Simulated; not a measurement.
# N6Sm3Ni2, PBE: a self-consistent calculation at fixed positions

Program: an electronic-structure code (development build), plane waves with its own PAW datasets. The cell is a known structure type with other elements put in, then strained and with its atoms displaced. It was generated, and needn't be a real material.

## Input

Lengths are in Å, energies in eV and positions fractional. Keys for the starting density, mixing and convergence are left out.

```yaml
crystal:
  lattice:
    - [0.053646, 3.812301, -0.050549]
    - [3.906668, 0.053646, -0.096357]
    - [2.229563, 2.063811, -9.926514]
  atoms:
    - { symbol: "N", position: [0.920863, 0.405064, 0.17275] }
    - { symbol: "N", position: [0.399339, 0.900465, 0.175386] }
    - { symbol: "N", position: [0.084702, 0.57658, 0.83112] }
    - { symbol: "N", position: [0.581218, 0.092466, 0.82184] }
    - { symbol: Sm, position: [0.003044, 0.990587, 0.995746] }
    - { symbol: Ni, position: [0.403827, 0.379685, 0.204776] }
    - { symbol: Ni, position: [0.602942, 0.615732, 0.795545] }
    - { symbol: "N", position: [0.315932, 0.303748, 0.389233] }
    - { symbol: "N", position: [0.690867, 0.694012, 0.606376] }
    - { symbol: Sm, position: [0.826116, 0.819339, 0.354808] }
    - { symbol: Sm, position: [0.169696, 0.167758, 0.641875] }
kpoints:
  mp_grid: { grid: [5, 5, 2], shift: [0.0, 0.5, 0.0] }
magnetization:
  spin_polarized: false
scf:
  occupations: { method: fermi_dirac, width: 0.1341 }
  lower_state_search: "off"
hamiltonian:
  pseudopotentials: { kind: paw }
  xc: pbe
basis:
  ecutwfc: 420
```

## Result

- Free energy: -38709.7230 eV per cell, -3519.0657 eV per atom (its zero depends on the PAW datasets)
- Energy extrapolated to zero smearing: -38708.2465 eV per cell
- Valence electrons: 114
- k-points at the start of the run: 26
- Spin: not polarised

Electrons near each atom are the smooth valence density's integral over a sphere (radii in Å: N 1.02, Sm 1.40, Ni 1.38). The spheres may overlap, only waves up to 11 Å⁻¹ are summed, and the values aren't ionic charges.

| Atom | Electrons |
|---|---|
| N 1 | 4.74 |
| N 2 | 4.72 |
| N 3 | 4.75 |
| N 4 | 4.74 |
| Sm 5 | 13.66 |
| Ni 6 | 18.63 |
| Ni 7 | 18.55 |
| N 8 | 4.70 |
| N 9 | 4.67 |
| Sm 10 | 13.66 |
| Sm 11 | 13.64 |

Long-wave Fourier components of the smooth valence density, as its integral over the cell times exp(-iG·r), in electrons:

| h k l | d, Å | Re | Im |
|---|---|---|---|
| 0 0 1 | 9.841 | 7.61 | 0.08 |
| 0 0 2 | 4.921 | -28.5 | 0.67 |
| 0 1 1 | 3.864 | -8.58 | 0.87 |
| 0 1 0 | 3.792 | -4.55 | 0.44 |
| 1 0 1 | 3.759 | -6.78 | 0.13 |
| 1 0 0 | 3.723 | -6.37 | -0.01 |
| 0 1 2 | 3.429 | 4.50 | 0.24 |
| 1 0 2 | 3.332 | 7.74 | -0.45 |
| 0 1 -1 | 3.283 | 8.88 | -0.09 |
| 0 0 3 | 3.280 | -5.98 | 1.57 |
| 1 0 -1 | 3.259 | 7.44 | -0.85 |
| 0 1 3 | 2.842 | 40.6 | 1.88 |
| 1 0 3 | 2.773 | 40.2 | 1.13 |
| 1 1 1 | 2.763 | 43.2 | 0.56 |

This state isn't known to be the ground state.
